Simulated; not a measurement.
# F8V2, PBE: a self-consistent calculation at fixed positions

Program: an electronic-structure code (development build), plane waves with its own PAW datasets. The cell matches entry 1539645 of the Crystallography Open Database, at 1.000 times its volume per atom.

## Input

Lengths are in Å, energies in eV and positions fractional. Keys for the starting density, mixing and convergence are left out.

```yaml
crystal:
  lattice:
    - [2.689678, 0.0, -4.611789]
    - [0.0, 5.169303, 0.0]
    - [2.690597, 0.0, 4.611789]
  atoms:
    - { symbol: F, position: [0.6614, 0.4142, 0.3519] }
    - { symbol: F, position: [0.8386, 0.9142, 0.6481] }
    - { symbol: F, position: [0.3386, 0.5858, 0.6481] }
    - { symbol: F, position: [0.1614, 0.0858, 0.3519] }
    - { symbol: V, position: [0.0, 0.0, 0.0] }
    - { symbol: V, position: [0.5, 0.5, 0.0] }
    - { symbol: F, position: [0.1693, 0.2976, 0.9255] }
    - { symbol: F, position: [0.3307, 0.7976, 0.0745] }
    - { symbol: F, position: [0.8307, 0.7024, 0.0745] }
    - { symbol: F, position: [0.6693, 0.2024, 0.9255] }
kpoints:
  mp_grid: { grid: [4, 4, 4], shift: [0.5, 0.0, 0.5] }
magnetization:
  spin_polarized: false
scf:
  occupations: { method: fermi_dirac }
  lower_state_search: "off"
hamiltonian:
  pseudopotentials: { kind: paw }
  xc: pbe
basis:
  ecutwfc: 420
```

## Result

- Free energy: -12296.9188 eV per cell, -1229.6919 eV per atom (its zero depends on the PAW datasets)
- Energy extrapolated to zero smearing: -12296.8178 eV per cell
- Valence electrons: 82
- k-points at the start of the run: 24
- Spin: not polarised

Electrons near each atom are the smooth valence density's integral over a sphere (radii in Å: F 0.96, V 1.40). The spheres may overlap, only waves up to 11 Å⁻¹ are summed, and the values aren't ionic charges.

| Atom | Electrons |
|---|---|
| F 1 | 6.72 |
| F 2 | 6.72 |
| F 3 | 6.72 |
| F 4 | 6.72 |
| V 5 | 14.25 |
| V 6 | 14.25 |
| F 7 | 6.75 |
| F 8 | 6.75 |
| F 9 | 6.75 |
| F 10 | 6.75 |

Long-wave Fourier components of the smooth valence density, as its integral over the cell times exp(-iG·r), in electrons:

| h k l | d, Å | Re | Im |
|---|---|---|---|
| 0 0 1 | 4.648 | 27.8 | 0.00 |
| 0 1 1 | 3.456 | 0.46 | 0.00 |
| 0 1 -1 | 3.456 | -0.46 | 0.00 |
| 1 1 0 | 3.456 | 24.9 | 0.00 |
| 1 -1 0 | 3.456 | 24.9 | 0.00 |
| 1 1 -1 | 3.441 | 24.6 | 0.00 |
| 1 -1 -1 | 3.441 | 24.6 | 0.00 |
| 2 0 -1 | 2.669 | 17.4 | 0.00 |
| 0 2 0 | 2.585 | 7.47 | 0.00 |
| 1 1 1 | 2.386 | -6.96 | 0.00 |
| 1 -1 1 | 2.386 | -6.96 | 0.00 |
| 1 1 -2 | 2.372 | 0.35 | 0.00 |
| 1 -1 -2 | 2.372 | 0.35 | 0.00 |
| 2 1 -1 | 2.372 | -7.54 | 0.00 |

This state isn't known to be the ground state.
